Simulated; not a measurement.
# Cl6K2Mn, a composed functional: a self-consistent calculation at fixed positions

Program: an electronic-structure code (development build), plane waves with its own PAW datasets. The cell is strained, with displaced atoms. It was generated, and needn't be a real material.

## Input

Lengths are in Å, energies in eV and positions fractional. Keys for the starting density, mixing and convergence are left out.

```yaml
crystal:
  lattice:
    - [-0.088708, 4.699496, 4.696844]
    - [4.805161, -0.110296, 4.718431]
    - [4.765503, 4.681425, -0.070637]
  atoms:
    - { symbol: Cl, position: [0.791154, 0.243783, 0.222715] }
    - { symbol: Cl, position: [0.229107, 0.762435, 0.24976] }
    - { symbol: Cl, position: [0.22337, 0.766777, 0.760882] }
    - { symbol: Cl, position: [0.766349, 0.233715, 0.765187] }
    - { symbol: Cl, position: [0.216847, 0.214919, 0.77546] }
    - { symbol: Cl, position: [0.743246, 0.749409, 0.259286] }
    - { symbol: K, position: [0.273291, 0.219102, 0.238202] }
    - { symbol: K, position: [0.744554, 0.753135, 0.751117] }
    - { symbol: Mn, position: [0.96229, 0.010768, 0.013772] }
kpoints:
  mp_grid: { grid: [3, 3, 3], shift: [0.5, 0.5, 0.0] }
magnetization:
  spin_polarized: false
scf:
  occupations: { method: fermi_dirac, width: 0.0198 }
  lower_state_search: "off"
hamiltonian:
  pseudopotentials: { kind: paw }
  xc: { exchange: r2scan, correlation: pbe }
basis:
  ecutwfc: 500
```

## Result

- Free energy: -13502.7463 eV per cell, -1500.3051 eV per atom (its zero depends on the PAW datasets)
- Energy extrapolated to zero smearing: -13502.7380 eV per cell
- Valence electrons: 75
- k-points at the start of the run: 14
- Spin: not polarised

Electrons near each atom are the smooth valence density's integral over a sphere (radii in Å: Cl 1.28, K 1.40, Mn 1.40). The spheres may overlap, only waves up to 11 Å⁻¹ are summed, and the values aren't ionic charges.

| Atom | Electrons |
|---|---|
| Cl 1 | 6.30 |
| Cl 2 | 6.23 |
| Cl 3 | 6.23 |
| Cl 4 | 6.31 |
| Cl 5 | 6.30 |
| Cl 6 | 6.24 |
| K 7 | 7.81 |
| K 8 | 7.81 |
| Mn 9 | 14.99 |

Long-wave Fourier components of the smooth valence density, as the integral over the cell of the density times exp(-iG·r), in electrons:

| h k l | d, Å | Re | Im |
|---|---|---|---|
| 0 1 0 | 5.576 | 17.7 | -0.48 |
| 1 0 0 | 5.541 | 16.1 | 3.00 |
| 0 0 1 | 5.516 | 16.1 | -1.12 |
| 1 1 1 | 5.407 | 14.3 | 1.18 |
| 0 1 1 | 4.828 | 9.95 | -4.13 |
| 1 0 1 | 4.744 | 9.60 | 2.78 |
| 1 1 0 | 4.742 | 9.80 | -1.32 |
| 1 -1 0 | 3.430 | 13.6 | 1.94 |
| 1 0 -1 | 3.401 | 13.9 | 1.86 |
| 0 1 -1 | 3.387 | 14.1 | -2.16 |
| 1 2 1 | 3.365 | 13.9 | 0.35 |
| 1 1 2 | 3.339 | 13.6 | 1.54 |
| 2 1 1 | 3.321 | 13.5 | 1.04 |
| 1 -1 -1 | 2.927 | 10.2 | 3.76 |

This state isn't known to be the ground state. Spin polarisation was switched off, and a magnetic state may lie much lower.
